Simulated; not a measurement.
# V4H2, PBE0: a self-consistent calculation at fixed positions

Program: an electronic-structure code (development build), plane waves with its own PAW datasets. The cell is strained, with displaced atoms. It was generated, and needn't be a real material.

## Input

Lengths are in Å, energies in eV and positions fractional. Keys for the starting density, mixing and convergence are left out.

```yaml
crystal:
  lattice:
    - [2.146205, 4.500985, -0.088148]
    - [2.254301, -1.553896, -0.018107]
    - [0.497854, 0.044123, -4.549873]
  atoms:
    - { symbol: V, position: [0.995117, 0.00376, 0.997899] }
    - { symbol: V, position: [0.498114, 0.491683, 0.99267] }
    - { symbol: V, position: [0.250099, 0.74486, 0.504213] }
    - { symbol: V, position: [0.751279, 0.251161, 0.495447] }
    - { symbol: H, position: [0.365916, 0.116107, 0.755118] }
    - { symbol: H, position: [0.869704, 0.608643, 0.745987] }
kpoints:
  mp_grid: { grid: [2, 4, 3], shift: [0, 0, 0] }
magnetization:
  spin_polarized: false
scf:
  occupations: { method: methfessel_paxton, width: 0.069 }
hamiltonian:
  pseudopotentials: { kind: paw }
  xc: pbe0
total_charge: 1
basis:
  ecutwfc: 420
```

## Result

The hybrid ran on the mesh above. Its free energy and density were then corrected to a 4×7×4 mesh, by adding the change that a PBE run showed between the two meshes.

- Free energy: -11691.6079 eV per cell, -1948.6013 eV per atom (its zero depends on the PAW datasets)
- Valence electrons: 53
- k-points at the start of the run: 14
- Spin: not polarised

Electrons near each atom are the smooth valence density's integral over a sphere (radii in Å: V 1.40, H 0.66). The spheres may overlap, only waves up to 11 Å⁻¹ are summed, and the values aren't ionic charges.

| Atom | Electrons |
|---|---|
| V 1 | 12.17 |
| V 2 | 12.20 |
| V 3 | 12.19 |
| V 4 | 12.21 |
| H 5 | 0.77 |
| H 6 | 0.76 |

Long-wave Fourier components of the smooth valence density, as its integral over the cell times exp(-iG·r), in electrons:

| h k l | d, Å | Re | Im |
|---|---|---|---|
| 1 0 0 | 4.905 | 0.09 | 0.19 |
| 0 0 1 | 4.540 | 0.00 | 2.15 |
| 1 0 1 | 3.490 | 0.43 | -0.16 |
| 1 0 -1 | 3.194 | -0.59 | 0.42 |
| 0 1 0 | 2.689 | -0.31 | -0.61 |
| 1 -1 0 | 2.542 | -0.05 | -0.79 |
| 2 0 0 | 2.453 | -0.12 | 1.76 |
| 0 1 1 | 2.427 | -0.02 | -0.79 |
| 0 0 2 | 2.270 | 24.7 | 0.79 |
| 1 -1 -1 | 2.269 | 24.6 | -0.48 |
| 2 0 1 | 2.243 | 24.3 | 0.72 |
| 0 1 -1 | 2.215 | 0.60 | -0.26 |
| 1 1 0 | 2.209 | 23.9 | 0.41 |
| 1 -1 1 | 2.171 | 25.6 | 0.22 |

This state isn't known to be the ground state.
